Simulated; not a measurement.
# Ir4B4Cu4, a composed functional: a self-consistent calculation at fixed positions

Program: an electronic-structure code (development build), plane waves with its own PAW datasets. The cell is strained, with displaced atoms. It was generated, and needn't be a real material.

## Input

Lengths are in Å, energies in eV and positions fractional. Keys for the starting density, mixing and convergence are left out.

```yaml
crystal:
  lattice:
    - [-0.013207, 4.36601, 3.250908]
    - [0.001066, -4.404546, 3.302789]
    - [5.033395, 0.011122, -3.286178]
  atoms:
    - { symbol: Ir, position: [0.668783, 0.596789, 0.270356] }
    - { symbol: Ir, position: [0.380377, 0.414435, 0.78972] }
    - { symbol: Ir, position: [0.147136, 0.644105, 0.236653] }
    - { symbol: Ir, position: [0.337599, 0.884229, 0.771365] }
    - { symbol: B, position: [0.718751, 0.313009, 0.978545] }
    - { symbol: B, position: [0.369473, 0.735955, 0.047827] }
    - { symbol: B, position: [0.491053, 0.597805, 0.512084] }
    - { symbol: B, position: [0.044303, 0.911038, 0.450241] }
    - { symbol: Cu, position: [0.805043, 0.488516, 0.706575] }
    - { symbol: Cu, position: [0.817806, 0.164906, 0.283597] }
    - { symbol: Cu, position: [0.930177, 0.083436, 0.793459] }
    - { symbol: Cu, position: [0.269393, 0.09822, 0.218048] }
kpoints:
  mp_grid: { grid: [4, 4, 4], shift: [0.0, 0.0, 0.0] }
magnetization:
  spin_polarized: false
scf:
  occupations: { method: tetrahedron }
  lower_state_search: "off"
hamiltonian:
  pseudopotentials: { kind: paw }
  xc: { exchange: rpw86, correlation: pbe }
basis:
  ecutwfc: 420
```

## Result

- Free energy: -75295.4837 eV per cell, -6274.6236 eV per atom (its zero depends on the PAW datasets)
- Valence electrons: 156
- k-points at the start of the run: 36
- Spin: not polarised

Electrons near each atom are the smooth valence density's integral over a sphere (radii in Å: Ir 1.40, B 1.15, Cu 1.40). The spheres may overlap, only waves up to 11 Å⁻¹ are summed, and the values aren't ionic charges.

| Atom | Electrons |
|---|---|
| Ir 1 | 16.70 |
| Ir 2 | 16.43 |
| Ir 3 | 16.60 |
| Ir 4 | 16.24 |
| B 5 | 3.29 |
| B 6 | 3.61 |
| B 7 | 3.09 |
| B 8 | 3.58 |
| Cu 9 | 18.79 |
| Cu 10 | 18.58 |
| Cu 11 | 18.64 |
| Cu 12 | 18.73 |

Long-wave Fourier components of the smooth valence density, as its integral over the cell times exp(-iG·r), in electrons:

| h k l | d, Å | Re | Im |
|---|---|---|---|
| 0 0 1 | 5.027 | 4.52 | -1.76 |
| 0 1 -1 | 4.676 | 4.91 | 3.10 |
| 0 1 0 | 4.672 | -1.64 | -11.0 |
| 1 0 -1 | 4.642 | 0.49 | -10.7 |
| 1 0 0 | 4.624 | 8.57 | 1.84 |
| 1 -1 0 | 4.385 | -0.06 | -8.88 |
| 1 -1 -1 | 3.310 | 4.94 | -1.85 |
| 1 -1 1 | 3.299 | -1.41 | 7.88 |
| 1 1 -1 | 3.277 | -4.77 | -4.88 |
| 0 1 -2 | 2.831 | -9.10 | 2.72 |
| 0 1 1 | 2.828 | 6.46 | -10.6 |
| 1 0 -2 | 2.827 | -4.67 | -4.44 |
| 1 0 1 | 2.814 | -7.35 | -11.0 |
| 1 1 -2 | 2.750 | -4.33 | 0.66 |

This state isn't known to be the ground state.
